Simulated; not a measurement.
# BaCo2Sb2O8, a composed functional: a self-consistent calculation at fixed positions

Program: an electronic-structure code (development build), plane waves with its own PAW datasets. The cell is a known structure type with other elements put in, then strained and with its atoms displaced. It was generated, and needn't be a real material.

## Input

Lengths are in Å, energies in eV and positions fractional. Keys for the starting density, mixing and convergence are left out.

```yaml
crystal:
  lattice:
    - [5.043145, -0.04402, 0.04487]
    - [-2.559695, 4.515411, -0.016395]
    - [0.095586, -2.98469, 8.066127]
  atoms:
    - { symbol: Ba, position: [0.997178, 4.0e-05, 0.996844] }
    - { symbol: Co, position: [0.168027, 0.336795, 0.512032] }
    - { symbol: Co, position: [0.835322, 0.66112, 0.495564] }
    - { symbol: Sb, position: [0.41963, 0.844515, 0.27845] }
    - { symbol: Sb, position: [0.568702, 0.148144, 0.719935] }
    - { symbol: O, position: [0.352591, 0.71716, 0.068625] }
    - { symbol: O, position: [0.650222, 0.294946, 0.931005] }
    - { symbol: O, position: [0.137578, 0.572993, 0.349976] }
    - { symbol: O, position: [0.771114, 0.900209, 0.346237] }
    - { symbol: O, position: [0.430583, 0.215621, 0.347025] }
    - { symbol: O, position: [0.865457, 0.431707, 0.656441] }
    - { symbol: O, position: [0.227263, 0.101294, 0.658522] }
    - { symbol: O, position: [0.564694, 0.790004, 0.654321] }
kpoints:
  mp_grid: { grid: [4, 4, 3], shift: [0.0, 0.5, 0.0] }
magnetization:
  spin_polarized: false
scf:
  occupations: { method: cold, width: 0.0365 }
  lower_state_search: "off"
hamiltonian:
  pseudopotentials: { kind: paw }
  xc: { exchange: r2scan, correlation: pbe }
basis:
  ecutwfc: 500
```

## Result

- Free energy: -33764.7341 eV per cell, -2597.2872 eV per atom (its zero depends on the PAW datasets)
- Energy extrapolated to zero smearing: -33764.7330 eV per cell
- Valence electrons: 122
- k-points at the start of the run: 24
- Spin: not polarised

Electrons near each atom are the smooth valence density's integral over a sphere (radii in Å: Ba 1.40, Co 1.39, Sb 1.40, O 0.95). The spheres may overlap, only waves up to 11 Å⁻¹ are summed, and the values aren't ionic charges.

| Atom | Electrons |
|---|---|
| Ba 1 | 7.29 |
| Co 2 | 16.38 |
| Co 3 | 16.36 |
| Sb 4 | 15.68 |
| Sb 5 | 15.84 |
| O 6 | 5.90 |
| O 7 | 5.89 |
| O 8 | 5.94 |
| O 9 | 5.89 |
| O 10 | 5.83 |
| O 11 | 5.92 |
| O 12 | 5.95 |
| O 13 | 5.88 |

Long-wave Fourier components of the smooth valence density, as its integral over the cell times exp(-iG·r), in electrons:

| h k l | d, Å | Re | Im |
|---|---|---|---|
| 0 0 1 | 8.069 | -37.9 | 1.17 |
| 0 1 -1 | 4.415 | -8.55 | 0.02 |
| 1 -1 0 | 4.347 | -7.49 | -0.51 |
| 1 0 0 | 4.308 | -7.26 | -0.89 |
| 0 1 0 | 4.216 | 1.77 | 0.34 |
| 1 -1 1 | 4.179 | 2.74 | 0.53 |
| 1 0 -1 | 4.085 | 2.62 | 0.22 |
| 0 0 2 | 4.035 | 9.01 | -0.99 |
| 0 1 -2 | 3.602 | -21.5 | -0.17 |
| 1 0 1 | 3.569 | -22.8 | 0.67 |
| 1 -1 -1 | 3.551 | -22.8 | -0.34 |
| 0 1 1 | 3.298 | 33.3 | 0.00 |
| 1 -1 2 | 3.291 | 31.2 | 0.01 |
| 1 0 -2 | 3.215 | 32.2 | 0.77 |

This state isn't known to be the ground state.
